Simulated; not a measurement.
# HgSe4Cd, r2SCAN: a self-consistent calculation at fixed positions

Program: an electronic-structure code (development build), plane waves with its own PAW datasets. The cell is a known structure type with other elements put in, at an estimated volume. It was generated, and needn't be a real material.

## Input

Lengths are in Å, energies in eV and positions fractional. Keys for the starting density, mixing and convergence are left out.

```yaml
crystal:
  lattice:
    - [0.0, 0.0, 4.502222]
    - [5.968303, -5.968303, 2.251111]
    - [5.968303, 5.968303, -2.251111]
  atoms:
    - { symbol: Hg, position: [0.0, 0.0, 0.0] }
    - { symbol: Se, position: [0.424, 0.014, 0.282] }
    - { symbol: Se, position: [0.562, 0.282, 0.986] }
    - { symbol: Se, position: [0.156, 0.986, 0.718] }
    - { symbol: Se, position: [0.858, 0.718, 0.014] }
    - { symbol: Cd, position: [0.75, 0.5, 0.5] }
kpoints:
  mp_grid: { grid: [4, 2, 2], shift: [0.5, 0.0, 0.0] }
magnetization:
  spin_polarized: false
scf:
  occupations: { method: fermi_dirac }
  lower_state_search: "off"
hamiltonian:
  pseudopotentials: { kind: paw }
  xc: r2scan
basis:
  ecutwfc: 500
```

## Result

- Free energy: -44000.7652 eV per cell, -7333.4609 eV per atom (its zero depends on the PAW datasets)
- Energy extrapolated to zero smearing: -44000.4750 eV per cell
- Valence electrons: 104
- k-points at the start of the run: 8
- Spin: not polarised

Electrons near each atom are the smooth valence density's integral over a sphere (radii in Å: Hg 1.40, Se 1.40, Cd 1.40). The spheres may overlap, only waves up to 11 Å⁻¹ are summed, and the values aren't ionic charges.

| Atom | Electrons |
|---|---|
| Hg 1 | 18.48 |
| Se 2 | 14.58 |
| Se 3 | 14.58 |
| Se 4 | 14.58 |
| Se 5 | 14.58 |
| Cd 6 | 18.51 |

Long-wave Fourier components of the smooth valence density, as its integral over the cell times exp(-iG·r), in electrons:

| h k l | d, Å | Re | Im |
|---|---|---|---|
| 0 0 1 | 8.441 | 24.0 | 0.00 |
| 0 1 0 | 8.441 | 24.0 | 0.00 |
| 0 1 1 | 5.968 | 23.8 | 0.00 |
| 0 1 -1 | 5.968 | 23.8 | 0.00 |
| 0 0 2 | 4.220 | 33.0 | 0.00 |
| 0 2 0 | 4.220 | 33.0 | 0.00 |
| 1 0 0 | 4.213 | 7.33 | 14.3 |
| 1 0 -1 | 4.213 | 7.34 | -14.3 |
| 1 1 0 | 4.213 | 7.34 | -14.3 |
| 1 1 -1 | 4.213 | 7.34 | 14.3 |
| 0 1 2 | 3.775 | -23.0 | 0.00 |
| 0 1 -2 | 3.775 | -33.0 | 0.00 |
| 0 2 1 | 3.775 | -33.0 | 0.00 |
| 0 2 -1 | 3.775 | -23.0 | 0.00 |

This state isn't known to be the ground state.
